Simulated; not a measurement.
# S8Au2P2Eu2, PBE: a self-consistent calculation at fixed positions

Program: an electronic-structure code (development build), plane waves with its own PAW datasets. The cell is a known structure type with other elements put in, then strained and with its atoms displaced. It was generated, and needn't be a real material.

## Input

Lengths are in Å, energies in eV and positions fractional. Keys for the starting density, mixing and convergence are left out.

```yaml
crystal:
  lattice:
    - [-0.026694, 7.358534, 0.176384]
    - [7.432597, -0.026694, -0.051672]
    - [3.746194, 3.518307, -6.271477]
  atoms:
    - { symbol: S, position: [0.292274, 0.49061, 0.720096] }
    - { symbol: S, position: [0.488462, 0.989533, 0.715467] }
    - { symbol: S, position: [0.993715, 0.791085, 0.715059] }
    - { symbol: S, position: [0.794584, 0.286608, 0.719125] }
    - { symbol: S, position: [0.213416, 0.709504, 0.277] }
    - { symbol: S, position: [0.011756, 0.210344, 0.280344] }
    - { symbol: S, position: [0.508658, 0.009455, 0.284855] }
    - { symbol: S, position: [0.709937, 0.515916, 0.279633] }
    - { symbol: Au, position: [0.005199, 0.498932, 0.993681] }
    - { symbol: Au, position: [0.504234, 0.998787, 0.998713] }
    - { symbol: P, position: [0.24874, 0.740765, 0.507277] }
    - { symbol: P, position: [0.750959, 0.246892, 0.502859] }
    - { symbol: Eu, position: [0.252606, 0.250032, 0.499365] }
    - { symbol: Eu, position: [0.750609, 0.74847, 0.500468] }
kpoints:
  mp_grid: { grid: [3, 3, 3], shift: [0.0, 0.5, 0.5] }
magnetization:
  spin_polarized: false
scf:
  occupations: { method: fermi_dirac }
  lower_state_search: "off"
hamiltonian:
  pseudopotentials: { kind: paw }
  xc: pbe
basis:
  ecutwfc: 420
```

## Result

- Free energy: -52553.2305 eV per cell, -3753.8022 eV per atom (its zero depends on the PAW datasets)
- Energy extrapolated to zero smearing: -52552.2785 eV per cell
- Valence electrons: 130
- k-points at the start of the run: 14
- Spin: not polarised

Electrons near each atom are the smooth valence density's integral over a sphere (radii in Å: S 1.32, Au 1.40, P 1.39, Eu 1.40). The spheres may overlap, only waves up to 11 Å⁻¹ are summed, and the values aren't ionic charges.

| Atom | Electrons |
|---|---|
| S 1 | 5.60 |
| S 2 | 5.49 |
| S 3 | 5.53 |
| S 4 | 5.54 |
| S 5 | 5.49 |
| S 6 | 5.49 |
| S 7 | 5.47 |
| S 8 | 5.44 |
| Au 9 | 18.11 |
| Au 10 | 18.09 |
| P 11 | 5.41 |
| P 12 | 5.33 |
| Eu 13 | 14.69 |
| Eu 14 | 14.69 |

Long-wave Fourier components of the smooth valence density, as its integral over the cell times exp(-iG·r), in electrons:

| h k l | d, Å | Re | Im |
|---|---|---|---|
| 1 0 0 | 6.492 | -0.18 | -0.40 |
| 0 1 1 | 6.447 | -0.03 | -0.41 |
| 0 1 0 | 6.371 | -0.18 | 0.21 |
| 0 0 1 | 6.328 | -10.9 | 0.93 |
| 1 0 1 | 6.231 | 0.35 | 0.53 |
| 1 -1 0 | 5.245 | -24.4 | 1.32 |
| 1 1 1 | 5.209 | -24.2 | 0.12 |
| 1 -1 -1 | 4.127 | -45.6 | 2.34 |
| 1 1 0 | 4.070 | -45.5 | 0.72 |
| 1 1 2 | 3.975 | -45.0 | -0.79 |
| 1 -1 1 | 3.955 | -44.9 | 0.20 |
| 1 0 -1 | 3.736 | 0.17 | -0.66 |
| 0 2 1 | 3.716 | 45.8 | 1.47 |
| 0 1 2 | 3.690 | 0.48 | -0.99 |

This state isn't known to be the ground state.
